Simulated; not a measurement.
# Al4Nb2, PBEsol: a self-consistent calculation at fixed positions

Program: an electronic-structure code (development build), plane waves with its own PAW datasets. The cell is a known structure type with other elements put in, then strained and with its atoms displaced. It was generated, and needn't be a real material.

## Input

Lengths are in Å, energies in eV and positions fractional. Keys for the starting density, mixing and convergence are left out.

```yaml
crystal:
  lattice:
    - [0.00513, 3.84, 3.646299]
    - [3.586645, 0.059682, 3.591747]
    - [3.644494, 3.843297, 0.001833]
  atoms:
    - { symbol: Al, position: [0.624091, 0.626333, 0.621109] }
    - { symbol: Al, position: [0.13928, 0.619363, 0.613108] }
    - { symbol: Al, position: [0.627458, 0.615095, 0.137652] }
    - { symbol: Al, position: [0.622386, 0.127005, 0.624065] }
    - { symbol: Nb, position: [0.991702, 0.004997, 0.000916] }
    - { symbol: Nb, position: [0.246149, 0.257278, 0.251476] }
kpoints:
  mp_grid: { grid: [4, 4, 4], shift: [0.0, 0.0, 0.0] }
magnetization:
  spin_polarized: false
scf:
  occupations: { method: tetrahedron }
  lower_state_search: "off"
hamiltonian:
  pseudopotentials: { kind: paw }
  xc: pbesol
basis:
  ecutwfc: 420
```

## Result

- Free energy: -11090.2544 eV per cell, -1848.3757 eV per atom (its zero depends on the PAW datasets)
- Valence electrons: 38
- k-points at the start of the run: 36
- Spin: not polarised

Electrons near each atom are the smooth valence density's integral over a sphere (radii in Å: Al 1.40, Nb 1.40). The spheres may overlap, only waves up to 11 Å⁻¹ are summed, and the values aren't ionic charges.

| Atom | Electrons |
|---|---|
| Al 1 | 2.41 |
| Al 2 | 2.41 |
| Al 3 | 2.42 |
| Al 4 | 2.43 |
| Nb 5 | 11.19 |
| Nb 6 | 11.20 |

Long-wave Fourier components of the smooth valence density, as its integral over the cell times exp(-iG·r), in electrons:

| h k l | d, Å | Re | Im |
|---|---|---|---|
| 0 0 1 | 4.270 | 7.01 | -7.55 |
| 1 1 1 | 4.269 | 7.55 | 7.46 |
| 1 0 0 | 4.265 | 7.40 | -6.90 |
| 0 1 0 | 4.180 | 6.70 | -7.62 |
| 1 0 1 | 3.811 | 0.20 | 0.27 |
| 1 1 0 | 3.618 | 0.12 | 0.35 |
| 0 1 1 | 3.612 | 0.18 | 0.15 |
| 1 1 2 | 2.644 | 11.5 | -0.12 |
| 2 1 1 | 2.644 | 11.5 | 0.36 |
| 0 1 -1 | 2.604 | 11.3 | -0.41 |
| 1 -1 0 | 2.600 | 11.2 | 0.88 |
| 1 0 -1 | 2.575 | 11.1 | 0.53 |
| 1 2 1 | 2.538 | 10.8 | -0.48 |
| 2 1 2 | 2.293 | 4.57 | -4.39 |

This state isn't known to be the ground state.
